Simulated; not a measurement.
# CoMo, r2SCAN: a self-consistent calculation at fixed positions

Program: an electronic-structure code (development build), plane waves with its own PAW datasets. The cell is a known structure type with other elements put in, then strained and with its atoms displaced. It was generated, and needn't be a real material.

## Input

Lengths are in Å, energies in eV and positions fractional. Keys for the starting density, mixing and convergence are left out.

```yaml
crystal:
  lattice:
    - [-0.012655, 2.160052, 2.169144]
    - [2.148652, -0.012643, 2.169132]
    - [2.160183, 2.171571, -0.024175]
  atoms:
    - { symbol: Co, position: [0.48419, 0.519441, 0.521014] }
    - { symbol: Mo, position: [0.985949, 0.00352, 0.020862] }
kpoints:
  mp_grid: { grid: [7, 7, 7], shift: [0.5, 0.0, 0.0] }
magnetization:
  spin_polarized: false
scf:
  occupations: { method: fermi_dirac }
  lower_state_search: "off"
hamiltonian:
  pseudopotentials: { kind: paw }
  xc: r2scan
basis:
  ecutwfc: 500
```

## Result

- Free energy: -10094.8000 eV per cell, -5047.4000 eV per atom (its zero depends on the PAW datasets)
- Energy extrapolated to zero smearing: -10094.7677 eV per cell
- Valence electrons: 31
- k-points at the start of the run: 172
- Spin: not polarised

Electrons near each atom are the smooth valence density's integral over a sphere (radii in Å: Co 1.39, Mo 1.40). The spheres may overlap, only waves up to 11 Å⁻¹ are summed, and the values aren't ionic charges.

| Atom | Electrons |
|---|---|
| Co 1 | 19.01 |
| Mo 2 | 14.22 |

Long-wave Fourier components of the smooth valence density, as its integral over the cell times exp(-iG·r), in electrons:

| h k l | d, Å | Re | Im |
|---|---|---|---|
| 0 0 1 | 2.525 | -5.11 | 0.69 |
| 1 0 0 | 2.508 | -5.13 | -0.58 |
| 0 1 0 | 2.507 | -5.08 | 1.27 |
| 1 1 1 | 2.488 | -5.05 | 1.37 |
| 1 1 0 | 2.181 | 15.4 | 0.09 |
| 1 0 1 | 2.172 | 15.3 | -0.55 |
| 0 1 1 | 2.161 | 14.9 | -3.35 |
| 0 1 -1 | 1.548 | 9.74 | 0.33 |
| 1 0 -1 | 1.544 | 9.46 | 2.20 |
| 1 -1 0 | 1.532 | 9.41 | 1.86 |
| 1 1 2 | 1.531 | 9.25 | -2.51 |
| 2 1 1 | 1.531 | 9.57 | -0.35 |
| 1 2 1 | 1.526 | 9.26 | -2.18 |
| 1 1 -1 | 1.322 | -4.52 | -0.38 |

This state isn't known to be the ground state.
